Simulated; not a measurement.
# YB2, PBE: a self-consistent calculation at fixed positions

Program: an electronic-structure code (development build), plane waves with its own PAW datasets. The cell matches entry 1510854 of the Crystallography Open Database, at 1.038 times its volume per atom.

## Input

Lengths are in Å, energies in eV and positions fractional. Keys for the starting density, mixing and convergence are left out.

```yaml
crystal:
  lattice:
    - [3.33072627, 0.0, 0.0]
    - [-1.66536313, 2.88448994, 0.0]
    - [0.0, 0.0, 3.88247272]
  atoms:
    - { symbol: "Y", position: [0.0, 0.0, 0.0] }
    - { symbol: B, position: [0.3333, 0.6667, 0.5] }
    - { symbol: B, position: [0.6666, 0.3333, 0.5] }
kpoints:
  mp_grid: { grid: [6, 6, 5], shift: [0.0, 0.0, 0.5] }
magnetization:
  spin_polarized: true
scf:
  occupations: { method: methfessel_paxton, width: 0.0446 }
hamiltonian:
  pseudopotentials: { kind: paw }
  xc: pbe
basis:
  ecutwfc: 420
```

## Result

- Free energy: -4162.2316 eV per cell, -1387.4105 eV per atom (its zero depends on the PAW datasets)
- Energy extrapolated to zero smearing: -4162.2316 eV per cell
- Valence electrons: 17
- k-points at the start of the run: 39
- Spin: collinear, with every site's spin moment under 0.01 μB

Electrons near each atom are the smooth valence density's integral over a sphere (radii in Å: Y 1.40, B 1.15). The spheres may overlap, only waves up to 11 Å⁻¹ are summed, and the values aren't ionic charges.

| Atom | Electrons |
|---|---|
| Y 1 | 9.10 |
| B 2 | 2.90 |
| B 3 | 2.90 |

Long-wave Fourier components of the smooth valence density, as its integral over the cell times exp(-iG·r), in electrons:

| h k l | d, Å | Re | Im |
|---|---|---|---|
| 0 0 1 | 3.882 | 2.98 | 0.00 |
| 1 0 0 | 2.885 | 3.70 | 0.00 |
| 1 -1 0 | 2.885 | 3.70 | 0.00 |
| 0 1 0 | 2.885 | 3.70 | 0.00 |
| 1 0 1 | 2.315 | 4.52 | 0.00 |
| 1 0 -1 | 2.315 | 4.52 | 0.00 |
| 1 -1 1 | 2.315 | 4.52 | 0.00 |
| 1 -1 -1 | 2.315 | 4.52 | 0.00 |
| 0 1 1 | 2.315 | 4.52 | 0.00 |
| 0 1 -1 | 2.315 | 4.52 | 0.00 |
| 0 0 2 | 1.941 | 3.39 | 0.00 |
| 2 -1 0 | 1.665 | 2.02 | 0.00 |
| 1 1 0 | 1.665 | 2.02 | 0.00 |
| 1 -2 0 | 1.665 | 2.02 | 0.00 |

This state isn't known to be the ground state.
